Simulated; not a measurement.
# VSbO4, a composed functional: a self-consistent calculation at fixed positions

Program: an electronic-structure code (development build), plane waves with its own PAW datasets. The cell is a known structure type with other elements put in, at an estimated volume. It was generated, and needn't be a real material.

## Input

Lengths are in Å, energies in eV and positions fractional. Keys for the starting density, mixing and convergence are left out.

```yaml
crystal:
  lattice:
    - [-2.492456, 2.492456, 3.377532]
    - [2.492456, -2.492456, 3.377532]
    - [2.492456, 2.492456, -3.377532]
  atoms:
    - { symbol: V, position: [0.0, 0.0, 0.0], spin: 2.0 }
    - { symbol: Sb, position: [0.25, 0.75, 0.5] }
    - { symbol: O, position: [0.389, 0.35, 0.503] }
    - { symbol: O, position: [0.65, 0.153, 0.039] }
    - { symbol: O, position: [0.847, 0.886, 0.497] }
    - { symbol: O, position: [0.114, 0.611, 0.961] }
kpoints:
  mp_grid: { grid: [3, 3, 3], shift: [0, 0, 0] }
magnetization:
  spin_polarized: true
scf:
  occupations: { method: fermi_dirac }
hamiltonian:
  pseudopotentials: { kind: paw }
  xc: { exchange: pbe, correlation: pbe, exx: { coeff: 0.092 } }
basis:
  ecutwfc: 420
```

## Result

The hybrid ran on the mesh above. Its free energy and density were then corrected to a 5×5×5 mesh, by adding the change that a PBE run showed between the two meshes.

- Free energy: -11663.6566 eV per cell, -1943.9428 eV per atom (its zero depends on the PAW datasets)
- Valence electrons: 52
- k-points at the start of the run: 6
- Spin: collinear
- Total spin moment of the cell: about 1.9 μB

Electrons near each atom are the smooth valence density's integral over a sphere (radii in Å: V 1.40, Sb 1.40, O 0.95). The spheres may overlap, only waves up to 11 Å⁻¹ are summed, and the values aren't ionic charges. The spin moments are the program's own, from other spheres that don't overlap.

| Atom | Electrons | Spin moment, μB |
|---|---|---|
| V 1 | 12.67 | 1.05 |
| Sb 2 | 13.12 | 0.07 |
| O 3 | 5.57 | 0.08 |
| O 4 | 5.57 | 0.08 |
| O 5 | 5.57 | 0.08 |
| O 6 | 5.57 | 0.08 |

Long-wave Fourier components of the smooth valence density, as its integral over the cell times exp(-iG·r), in electrons:

| h k l | d, Å | Re | Im |
|---|---|---|---|
| 0 1 0 | 4.011 | 9.46 | 8.78 |
| 0 1 -1 | 4.011 | 9.46 | -8.78 |
| 1 0 0 | 4.011 | 9.46 | -8.78 |
| 1 0 -1 | 4.011 | 9.46 | 8.78 |
| 0 0 1 | 3.525 | -0.95 | 0.00 |
| 1 -1 0 | 3.525 | -0.95 | 0.00 |
| 1 1 -1 | 3.377 | 0.97 | 0.00 |
| 1 -1 1 | 2.493 | -0.35 | 0.00 |
| 1 -1 -1 | 2.493 | -0.35 | 0.00 |
| 0 2 -1 | 2.439 | 14.4 | -14.8 |
| 1 1 0 | 2.439 | 14.4 | 14.8 |
| 1 1 -2 | 2.439 | 14.4 | 14.8 |
| 2 0 -1 | 2.439 | 14.4 | -14.8 |
| 0 1 1 | 2.117 | 4.02 | -7.39 |

This state isn't known to be the ground state.
